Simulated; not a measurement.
# S2O2Br2, PBE: a self-consistent calculation at fixed positions

Program: an electronic-structure code (development build), plane waves with its own PAW datasets. The cell is a known structure type with other elements put in, then strained and with its atoms displaced. It was generated, and needn't be a real material.

## Input

Lengths are in Å, energies in eV and positions fractional. Keys for the starting density, mixing and convergence are left out.

```yaml
crystal:
  lattice:
    - [3.54776, -0.072462, -0.060209]
    - [-0.064623, 3.316322, 0.035681]
    - [-0.128612, 0.085462, 8.105464]
  atoms:
    - { symbol: S, position: [0.020291, 0.476528, 0.119505] }
    - { symbol: S, position: [0.431092, 0.991371, 0.862688] }
    - { symbol: O, position: [0.980918, 0.005123, 0.978016] }
    - { symbol: O, position: [0.529826, 0.495151, 0.020992] }
    - { symbol: Br, position: [0.003574, 0.995691, 0.35625] }
    - { symbol: Br, position: [0.515968, 0.467733, 0.661111] }
kpoints:
  mp_grid: { grid: [5, 5, 3], shift: [0.5, 0.0, 0.0] }
magnetization:
  spin_polarized: false
scf:
  occupations: { method: fermi_dirac }
  lower_state_search: "off"
hamiltonian:
  pseudopotentials: { kind: paw }
  xc: pbe
basis:
  ecutwfc: 420
```

## Result

- Free energy: -8496.1682 eV per cell, -1416.0280 eV per atom (its zero depends on the PAW datasets)
- Energy extrapolated to zero smearing: -8496.1175 eV per cell
- Valence electrons: 38
- k-points at the start of the run: 38
- Spin: not polarised

Electrons near each atom are the smooth valence density's integral over a sphere (radii in Å: S 1.32, O 0.95, Br 1.40). The spheres may overlap, only waves up to 11 Å⁻¹ are summed, and the values aren't ionic charges.

| Atom | Electrons |
|---|---|
| S 1 | 5.44 |
| S 2 | 5.49 |
| O 3 | 5.63 |
| O 4 | 5.63 |
| Br 5 | 6.06 |
| Br 6 | 6.16 |

Long-wave Fourier components of the smooth valence density, as its integral over the cell times exp(-iG·r), in electrons:

| h k l | d, Å | Re | Im |
|---|---|---|---|
| 0 0 1 | 8.101 | 11.5 | 0.81 |
| 0 0 2 | 4.050 | 6.44 | 0.45 |
| 1 0 0 | 3.544 | 0.34 | 0.03 |
| 0 1 0 | 3.314 | 0.20 | -1.10 |
| 1 0 -1 | 3.286 | -0.30 | 8.21 |
| 1 0 1 | 3.209 | 0.38 | -7.34 |
| 0 1 1 | 3.089 | -0.25 | -0.10 |
| 0 1 -1 | 3.046 | -0.67 | -0.20 |
| 1 0 -2 | 2.711 | 0.03 | -1.30 |
| 0 0 3 | 2.700 | 8.83 | -1.18 |
| 1 0 2 | 2.626 | 1.53 | 3.64 |
| 0 1 2 | 2.591 | -0.82 | 9.34 |
| 0 1 -2 | 2.540 | 0.71 | -9.31 |
| 1 -1 0 | 2.470 | 7.73 | -1.02 |

This state isn't known to be the ground state.
